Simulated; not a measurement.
# CuP4As, r2SCAN: a self-consistent calculation at fixed positions

Program: an electronic-structure code (development build), plane waves with its own PAW datasets. The cell is a crystal's, with a point defect. It was generated, and needn't be a real material.

## Input

Lengths are in Å, energies in eV and positions fractional. Keys for the starting density, mixing and convergence are left out.

```yaml
crystal:
  lattice:
    - [-3.407937, 3.317216, 3.357843]
    - [3.211797, -3.331638, 3.176126]
    - [3.601924, 3.525625, -3.372266]
  atoms:
    - { symbol: Cu, position: [0.003691, 0.021854, 0.00927] }
    - { symbol: P, position: [0.357275, 0.351196, 0.346402] }
    - { symbol: P, position: [0.64008, 0.989096, 0.9977] }
    - { symbol: P, position: [0.016786, 0.000204, 0.658954] }
    - { symbol: P, position: [0.998665, 0.657273, 0.006144] }
    - { symbol: As, position: [0.442027, 0.506332, 0.985834] }
kpoints:
  mp_grid: { grid: [4, 4, 4], shift: [0.0, 0.0, 0.5] }
magnetization:
  spin_polarized: false
scf:
  occupations: { method: fermi_dirac }
  lower_state_search: "off"
hamiltonian:
  pseudopotentials: { kind: paw }
  xc: r2scan
total_charge: -1
basis:
  ecutwfc: 500
```

## Result

- Free energy: -14520.1311 eV per cell, -2420.0219 eV per atom (its zero depends on the PAW datasets)
- Energy extrapolated to zero smearing: -14520.0600 eV per cell
- Valence electrons: 55
- k-points at the start of the run: 32
- Spin: not polarised

Electrons near each atom are the smooth valence density's integral over a sphere (radii in Å: Cu 1.40, P 1.39, As 1.40). The spheres may overlap, only waves up to 11 Å⁻¹ are summed, and the values aren't ionic charges.

| Atom | Electrons |
|---|---|
| Cu 1 | 19.95 |
| P 2 | 4.50 |
| P 3 | 4.49 |
| P 4 | 4.36 |
| P 5 | 4.39 |
| As 6 | 13.85 |

Long-wave Fourier components of the smooth valence density, as its integral over the cell times exp(-iG·r), in electrons:

| h k l | d, Å | Re | Im |
|---|---|---|---|
| 0 0 1 | 4.962 | 32.5 | 0.10 |
| 1 0 -1 | 4.851 | 7.34 | -2.87 |
| 0 1 -1 | 4.724 | 7.34 | 0.24 |
| 1 0 0 | 4.715 | 7.62 | -5.14 |
| 1 -1 0 | 4.688 | 30.8 | 6.23 |
| 0 1 0 | 4.575 | 7.02 | -1.48 |
| 1 -1 1 | 3.417 | 20.0 | 6.13 |
| 1 -1 -1 | 3.398 | 20.5 | 6.01 |
| 1 1 -1 | 3.263 | 19.9 | 0.91 |
| 1 0 -2 | 2.872 | 3.95 | 3.61 |
| 0 1 -2 | 2.850 | 3.92 | 5.67 |
| 1 0 1 | 2.788 | 4.87 | -1.69 |
| 1 1 -2 | 2.783 | 22.6 | 4.21 |
| 2 -1 -1 | 2.761 | 5.82 | -7.48 |

This state isn't known to be the ground state.
